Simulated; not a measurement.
# Pd2SrSi2, PBE: a self-consistent calculation at fixed positions

Program: an electronic-structure code (development build), plane waves with its own PAW datasets. The cell is a known structure type with other elements put in, then strained and with its atoms displaced. It was generated, and needn't be a real material.

## Input

Lengths are in Å, energies in eV and positions fractional. Keys for the starting density, mixing and convergence are left out.

```yaml
crystal:
  lattice:
    - [-0.127304, 4.331666, 0.111773]
    - [4.281055, -0.127304, 0.095248]
    - [1.96637, 1.972504, -4.711494]
  atoms:
    - { symbol: Pd, position: [0.705295, 0.220721, 0.547616] }
    - { symbol: Pd, position: [0.277665, 0.804282, 0.46029] }
    - { symbol: Sr, position: [0.977208, 0.023667, 0.015937] }
    - { symbol: Si, position: [0.404118, 0.386192, 0.275415] }
    - { symbol: Si, position: [0.630813, 0.670447, 0.717608] }
kpoints:
  mp_grid: { grid: [5, 5, 4], shift: [0.0, 0.0, 0.0] }
magnetization:
  spin_polarized: false
scf:
  occupations: { method: fermi_dirac }
  lower_state_search: "off"
hamiltonian:
  pseudopotentials: { kind: paw }
  xc: pbe
basis:
  ecutwfc: 420
```

## Result

- Free energy: -18764.0934 eV per cell, -3752.8187 eV per atom (its zero depends on the PAW datasets)
- Energy extrapolated to zero smearing: -18764.0510 eV per cell
- Valence electrons: 54
- k-points at the start of the run: 51
- Spin: not polarised

Electrons near each atom are the smooth valence density's integral over a sphere (radii in Å: Pd 1.40, Sr 1.40, Si 1.40). The spheres may overlap, only waves up to 11 Å⁻¹ are summed, and the values aren't ionic charges.

| Atom | Electrons |
|---|---|
| Pd 1 | 17.74 |
| Pd 2 | 17.66 |
| Sr 3 | 8.15 |
| Si 4 | 3.77 |
| Si 5 | 3.80 |

Long-wave Fourier components of the smooth valence density, as its integral over the cell times exp(-iG·r), in electrons:

| h k l | d, Å | Re | Im |
|---|---|---|---|
| 0 0 1 | 4.806 | -22.8 | -0.01 |
| 1 0 0 | 4.024 | -3.18 | 0.88 |
| 0 1 0 | 3.974 | 10.9 | -1.05 |
| 1 0 1 | 3.863 | 2.81 | 0.39 |
| 0 1 1 | 3.837 | 3.74 | -1.14 |
| 1 -1 0 | 3.135 | -16.8 | -1.61 |
| 1 1 1 | 2.949 | -16.0 | 0.07 |
| 1 0 -1 | 2.644 | 14.8 | 1.58 |
| 1 -1 -1 | 2.631 | 23.5 | 4.60 |
| 0 1 -1 | 2.624 | -5.56 | 0.14 |
| 1 -1 1 | 2.620 | 22.8 | 2.80 |
| 1 1 0 | 2.596 | 21.7 | -0.44 |
| 1 0 2 | 2.509 | 10.8 | -0.24 |
| 0 1 2 | 2.507 | -1.23 | -0.65 |

This state isn't known to be the ground state.
